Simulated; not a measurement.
# Bi2As2O8, PBE: a self-consistent calculation at fixed positions

Program: an electronic-structure code (development build), plane waves with its own PAW datasets. The cell matches entry 9007425 of the Crystallography Open Database, at 1.028 times its volume per atom.

## Input

Lengths are in Å, energies in eV and positions fractional. Keys for the starting density, mixing and convergence are left out.

```yaml
crystal:
  lattice:
    - [0.0, 5.127107, 0.0]
    - [5.127107, 0.0, 0.0]
    - [2.563553, 2.563553, -5.904247]
  atoms:
    - { symbol: Bi, position: [0.5, 0.5, 0.0] }
    - { symbol: Bi, position: [0.25, 0.75, 0.5] }
    - { symbol: As, position: [0.0, 0.0, 0.0] }
    - { symbol: As, position: [0.75, 0.25, 0.5] }
    - { symbol: O, position: [0.229, 0.293, 0.84] }
    - { symbol: O, position: [0.043, 0.181, 0.34] }
    - { symbol: O, position: [0.931, 0.867, 0.84] }
    - { symbol: O, position: [0.617, 0.479, 0.34] }
    - { symbol: O, position: [0.521, 0.957, 0.66] }
    - { symbol: O, position: [0.707, 0.069, 0.16] }
    - { symbol: O, position: [0.819, 0.383, 0.66] }
    - { symbol: O, position: [0.133, 0.771, 0.16] }
kpoints:
  mp_grid: { grid: [4, 4, 3], shift: [0.5, 0.5, 0.0] }
magnetization:
  spin_polarized: false
scf:
  occupations: { method: fermi_dirac }
  lower_state_search: "off"
hamiltonian:
  pseudopotentials: { kind: paw }
  xc: pbe
basis:
  ecutwfc: 420
```

## Result

- Free energy: -39038.6064 eV per cell, -3253.2172 eV per atom (its zero depends on the PAW datasets)
- Energy extrapolated to zero smearing: -39038.6064 eV per cell
- Valence electrons: 108
- k-points at the start of the run: 24
- Spin: not polarised

Electrons near each atom are the smooth valence density's integral over a sphere (radii in Å: Bi 1.40, As 1.40, O 0.95). The spheres may overlap, only waves up to 11 Å⁻¹ are summed, and the values aren't ionic charges.

| Atom | Electrons |
|---|---|
| Bi 1 | 12.38 |
| Bi 2 | 12.38 |
| As 3 | 17.67 |
| As 4 | 17.67 |
| O 5 | 5.83 |
| O 6 | 5.83 |
| O 7 | 5.83 |
| O 8 | 5.83 |
| O 9 | 5.83 |
| O 10 | 5.83 |
| O 11 | 5.83 |
| O 12 | 5.83 |

Long-wave Fourier components of the smooth valence density, as its integral over the cell times exp(-iG·r), in electrons:

| h k l | d, Å | Re | Im |
|---|---|---|---|
| 0 1 0 | 4.703 | 7.17 | -7.17 |
| 0 1 1 | 4.703 | 7.17 | 7.17 |
| 1 0 0 | 4.703 | 7.17 | 7.17 |
| 1 0 1 | 4.703 | 7.17 | -7.17 |
| 0 1 2 | 3.122 | 5.69 | -5.69 |
| 0 1 -1 | 3.122 | 5.69 | 5.69 |
| 1 0 2 | 3.122 | 5.69 | 5.69 |
| 1 0 -1 | 3.122 | 5.69 | -5.69 |
| 1 1 2 | 3.090 | 38.6 | 0.00 |
| 1 -1 1 | 3.090 | 38.6 | 0.00 |
| 1 -1 -1 | 3.090 | 38.6 | 0.00 |
| 1 1 0 | 3.090 | 38.6 | 0.00 |
| 0 0 2 | 2.952 | 19.6 | 0.00 |
| 0 2 1 | 2.564 | 11.6 | 0.00 |

This state isn't known to be the ground state.
